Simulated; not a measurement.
# OH, a composed functional: a self-consistent calculation at fixed positions

Program: an electronic-structure code (development build), plane waves with its own PAW datasets. The system is an isolated atom, molecule or cluster in a periodic box.

## Input

Lengths are in Å, energies in eV and positions fractional. Keys for the starting density, mixing and convergence are left out.

```yaml
crystal:
  lattice:
    - [12.076911, 0.0, 0.0]
    - [0.0, 12.023231, 0.0]
    - [0.0, 0.0, 11.53674]
  atoms:
    - { symbol: O, position: [0.520600661, 0.474916629, 0.527440187], spin: 1.0 }
    - { symbol: H, position: [0.479399339, 0.525083371, 0.472559813] }
kpoints:
  mp_grid: { grid: [1, 1, 1], shift: [0.0, 0.0, 0.0] }
magnetization:
  spin_polarized: true
scf:
  occupations: { method: gaussian, width: 0.0802 }
hamiltonian:
  pseudopotentials: { kind: paw }
  xc: { exchange: { rpw86: 0.59, pbe: 0.41 }, correlation: lda }
basis:
  ecutwfc: 420
```

## Result

- Free energy: -592.4287 eV per cell, -296.2143 eV per atom (its zero depends on the PAW datasets)
- Energy extrapolated to zero smearing: -592.4287 eV per cell
- Valence electrons: 7
- k-points at the start of the run: 1
- Spin: collinear
- Total spin moment of the cell: about 1.0 μB

Electrons near each atom are the smooth valence density's integral over a sphere (radii in Å: O 0.95, H 0.66). The spheres may overlap, only waves up to 11 Å⁻¹ are summed, and the values aren't ionic charges. The spin moments are the program's own, from other spheres that don't overlap.

| Atom | Electrons | Spin moment, μB |
|---|---|---|
| O 1 | 5.45 | 0.34 |
| H 2 | 0.96 | -0.01 |

Long-wave Fourier components of the smooth valence density, as its integral over the cell times exp(-iG·r), in electrons:

| h k l | d, Å | Re | Im |
|---|---|---|---|
| 1 0 0 | 12.077 | -6.78 | 0.71 |
| 0 1 0 | 12.023 | -6.75 | -0.87 |
| 0 0 1 | 11.537 | -6.70 | 0.94 |
| 1 1 0 | 8.521 | 6.69 | 0.15 |
| 1 -1 0 | 8.521 | 6.38 | -1.52 |
| 1 0 1 | 8.342 | 6.36 | -1.60 |
| 1 0 -1 | 8.342 | 6.62 | 0.23 |
| 0 1 1 | 8.324 | 6.62 | -0.08 |
| 0 1 -1 | 8.324 | 6.30 | 1.74 |
| 1 1 1 | 6.854 | -6.44 | 0.76 |
| 1 1 -1 | 6.854 | -6.38 | -1.05 |
| 1 -1 1 | 6.854 | -5.83 | 2.33 |
| 1 -1 -1 | 6.854 | -6.39 | 0.59 |
| 2 0 0 | 6.038 | 6.16 | -1.32 |

This state isn't known to be the ground state.
